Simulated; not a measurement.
# PrSi2Au2, PBE: a self-consistent calculation at fixed positions

Program: an electronic-structure code (development build), plane waves with its own PAW datasets. The cell matches entry 1510459 of the Crystallography Open Database, at 1.018 times its volume per atom.

## Input

Lengths are in Å, energies in eV and positions fractional. Keys for the starting density, mixing and convergence are left out.

```yaml
crystal:
  lattice:
    - [0.0, 4.328721, 0.0]
    - [4.328721, 0.0, 0.0]
    - [2.164361, 2.164361, -5.125456]
  atoms:
    - { symbol: Pr, position: [0.0, 0.0, 0.0] }
    - { symbol: Si, position: [0.39, 0.39, 0.22] }
    - { symbol: Si, position: [0.61, 0.61, 0.78] }
    - { symbol: Au, position: [0.75, 0.25, 0.5] }
    - { symbol: Au, position: [0.25, 0.75, 0.5] }
kpoints:
  mp_grid: { grid: [5, 5, 4], shift: [0.0, 0.0, 0.5] }
magnetization:
  spin_polarized: false
scf:
  occupations: { method: fermi_dirac }
  lower_state_search: "off"
hamiltonian:
  pseudopotentials: { kind: paw }
  xc: pbe
basis:
  ecutwfc: 420
```

## Result

- Free energy: -34507.3845 eV per cell, -6901.4769 eV per atom (its zero depends on the PAW datasets)
- Energy extrapolated to zero smearing: -34507.1550 eV per cell
- Valence electrons: 59
- k-points at the start of the run: 30
- Spin: not polarised

Electrons near each atom are the smooth valence density's integral over a sphere (radii in Å: Pr 1.40, Si 1.40, Au 1.40). The spheres may overlap, only waves up to 11 Å⁻¹ are summed, and the values aren't ionic charges.

| Atom | Electrons |
|---|---|
| Pr 1 | 10.38 |
| Si 2 | 3.57 |
| Si 3 | 3.57 |
| Au 4 | 17.99 |
| Au 5 | 17.99 |

Long-wave Fourier components of the smooth valence density, as its integral over the cell times exp(-iG·r), in electrons:

| h k l | d, Å | Re | Im |
|---|---|---|---|
| 0 0 1 | 5.125 | -21.4 | 0.00 |
| 0 1 1 | 3.988 | 4.73 | 0.00 |
| 1 0 1 | 3.988 | 4.73 | 0.00 |
| 0 1 0 | 3.988 | 4.72 | 0.00 |
| 1 0 0 | 3.988 | 4.72 | 0.00 |
| 1 1 1 | 3.061 | -15.9 | 0.00 |
| 1 -1 0 | 3.061 | -15.9 | 0.00 |
| 0 1 2 | 2.682 | 5.29 | 0.00 |
| 0 1 -1 | 2.682 | 5.29 | 0.00 |
| 1 0 2 | 2.682 | 5.29 | 0.00 |
| 1 0 -1 | 2.682 | 5.29 | 0.00 |
| 1 1 0 | 2.628 | 25.3 | 0.00 |
| 1 1 2 | 2.628 | 25.3 | 0.00 |
| 1 -1 1 | 2.628 | 25.3 | 0.00 |

This state isn't known to be the ground state.
